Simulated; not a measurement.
# Ni4Ge8Dy4, PBE: a self-consistent calculation at fixed positions

Program: an electronic-structure code (development build), plane waves with its own PAW datasets. The cell is a known structure type with other elements put in, then strained and with its atoms displaced. It was generated, and needn't be a real material.

## Input

Lengths are in Å, energies in eV and positions fractional. Keys for the starting density, mixing and convergence are left out.

```yaml
crystal:
  lattice:
    - [0.058502, -0.33326, 8.709366]
    - [4.157197, -0.054831, 0.028276]
    - [1.946723, 8.155873, -4.642021]
  atoms:
    - { symbol: Ni, position: [0.375607, 0.366989, 0.271682] }
    - { symbol: Ni, position: [0.11446, 0.622913, 0.719849] }
    - { symbol: Ni, position: [0.610914, 0.627652, 0.702146] }
    - { symbol: Ni, position: [0.888004, 0.356414, 0.299091] }
    - { symbol: Ge, position: [0.64198, 0.179743, 0.629902] }
    - { symbol: Ge, position: [0.034993, 0.844611, 0.371993] }
    - { symbol: Ge, position: [0.318953, 0.847984, 0.392805] }
    - { symbol: Ge, position: [0.958945, 0.21905, 0.575556] }
    - { symbol: Ge, position: [0.588741, 0.377213, 0.165174] }
    - { symbol: Ge, position: [0.436897, 0.551602, 0.833143] }
    - { symbol: Dy, position: [0.266858, 0.980871, 0.01195] }
    - { symbol: Dy, position: [0.735752, 0.955235, 0.99474] }
    - { symbol: Ge, position: [0.078646, 0.418873, 0.137487] }
    - { symbol: Ge, position: [0.917161, 0.579243, 0.839584] }
    - { symbol: Dy, position: [0.741318, 0.789631, 0.430043] }
    - { symbol: Dy, position: [0.277573, 0.236378, 0.565104] }
kpoints:
  mp_grid: { grid: [3, 5, 3], shift: [0.5, 0.5, 0.0] }
magnetization:
  spin_polarized: false
scf:
  occupations: { method: fermi_dirac }
  lower_state_search: "off"
hamiltonian:
  pseudopotentials: { kind: paw }
  xc: pbe
basis:
  ecutwfc: 420
```

## Result

- Free energy: -100133.8126 eV per cell, -6258.3633 eV per atom (its zero depends on the PAW datasets)
- Energy extrapolated to zero smearing: -100132.2602 eV per cell
- Valence electrons: 264
- k-points at the start of the run: 23
- Spin: not polarised

Electrons near each atom are the smooth valence density's integral over a sphere (radii in Å: Ni 1.38, Ge 1.40, Dy 1.40). The spheres may overlap, only waves up to 11 Å⁻¹ are summed, and the values aren't ionic charges.

| Atom | Electrons |
|---|---|
| Ni 1 | 17.79 |
| Ni 2 | 17.75 |
| Ni 3 | 18.10 |
| Ni 4 | 18.06 |
| Ge 5 | 13.15 |
| Ge 6 | 13.31 |
| Ge 7 | 13.15 |
| Ge 8 | 13.24 |
| Ge 9 | 13.11 |
| Ge 10 | 13.07 |
| Dy 11 | 17.82 |
| Dy 12 | 17.88 |
| Ge 13 | 13.09 |
| Ge 14 | 13.06 |
| Dy 15 | 18.06 |
| Dy 16 | 18.11 |

Long-wave Fourier components of the smooth valence density, as its integral over the cell times exp(-iG·r), in electrons:

| h k l | d, Å | Re | Im |
|---|---|---|---|
| 0 0 1 | 7.997 | -24.0 | -2.27 |
| 1 0 -1 | 7.890 | -2.97 | 6.03 |
| 1 0 0 | 7.405 | 4.26 | -0.03 |
| 1 0 -2 | 4.706 | 9.61 | -11.3 |
| 1 0 1 | 4.399 | -13.6 | -7.20 |
| 2 0 -1 | 4.345 | -33.3 | -11.4 |
| 0 1 0 | 4.047 | -25.5 | -3.19 |
| 0 0 2 | 3.999 | -13.9 | -1.29 |
| 0 1 1 | 3.998 | -26.4 | -3.91 |
| 2 0 -2 | 3.945 | 4.16 | 8.18 |
| 1 1 0 | 3.767 | -11.7 | 3.87 |
| 1 -1 -1 | 3.732 | -4.13 | -0.58 |
| 2 0 0 | 3.703 | -15.7 | 0.76 |
| 1 1 -1 | 3.483 | 3.95 | 8.69 |

This state isn't known to be the ground state.
